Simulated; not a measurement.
# HgSe, PBE: a self-consistent calculation at fixed positions

Program: an electronic-structure code (development build), plane waves with its own PAW datasets. The cell is a known structure type with other elements put in, then strained and with its atoms displaced. It was generated, and needn't be a real material.

## Input

Lengths are in Å, energies in eV and positions fractional. Keys for the starting density, mixing and convergence are left out.

```yaml
crystal:
  lattice:
    - [0.007063, 2.931546, 2.958923]
    - [2.973698, -0.001599, 2.967584]
    - [2.97108, 2.937589, 0.001019]
  atoms:
    - { symbol: Hg, position: [0.990351, 0.020641, 0.005047] }
    - { symbol: Se, position: [0.26906, 0.245618, 0.242344] }
kpoints:
  mp_grid: { grid: [5, 5, 5], shift: [0.5, 0.0, 0.0] }
magnetization:
  spin_polarized: false
scf:
  occupations: { method: gaussian, width: 0.0139 }
  lower_state_search: "off"
hamiltonian:
  pseudopotentials: { kind: paw }
  xc: pbe
basis:
  ecutwfc: 420
```

## Result

- Free energy: -19282.6259 eV per cell, -9641.3129 eV per atom (its zero depends on the PAW datasets)
- Energy extrapolated to zero smearing: -19282.6259 eV per cell
- Valence electrons: 36
- k-points at the start of the run: 63
- Spin: not polarised

Electrons near each atom are the smooth valence density's integral over a sphere (radii in Å: Hg 1.40, Se 1.40). The spheres may overlap, only waves up to 11 Å⁻¹ are summed, and the values aren't ionic charges.

| Atom | Electrons |
|---|---|
| Hg 1 | 18.78 |
| Se 2 | 15.22 |

Long-wave Fourier components of the smooth valence density, as its integral over the cell times exp(-iG·r), in electrons:

| h k l | d, Å | Re | Im |
|---|---|---|---|
| 0 1 0 | 3.418 | 14.0 | -13.5 |
| 1 1 1 | 3.415 | 14.2 | 10.4 |
| 0 0 1 | 3.414 | 14.3 | -12.2 |
| 1 0 0 | 3.404 | 12.3 | -10.8 |
| 0 1 1 | 2.969 | 1.44 | -2.82 |
| 1 1 0 | 2.963 | 1.58 | 0.14 |
| 1 0 1 | 2.935 | 1.56 | 1.13 |
| 1 2 1 | 2.101 | 16.3 | -2.06 |
| 1 0 -1 | 2.094 | 16.3 | -0.57 |
| 1 1 2 | 2.089 | 16.3 | -1.08 |
| 0 1 -1 | 2.088 | 16.3 | -0.98 |
| 1 -1 0 | 2.086 | 16.2 | 0.41 |
| 2 1 1 | 2.083 | 16.3 | -1.64 |
| 1 2 2 | 1.790 | 6.37 | -8.57 |

This state isn't known to be the ground state.
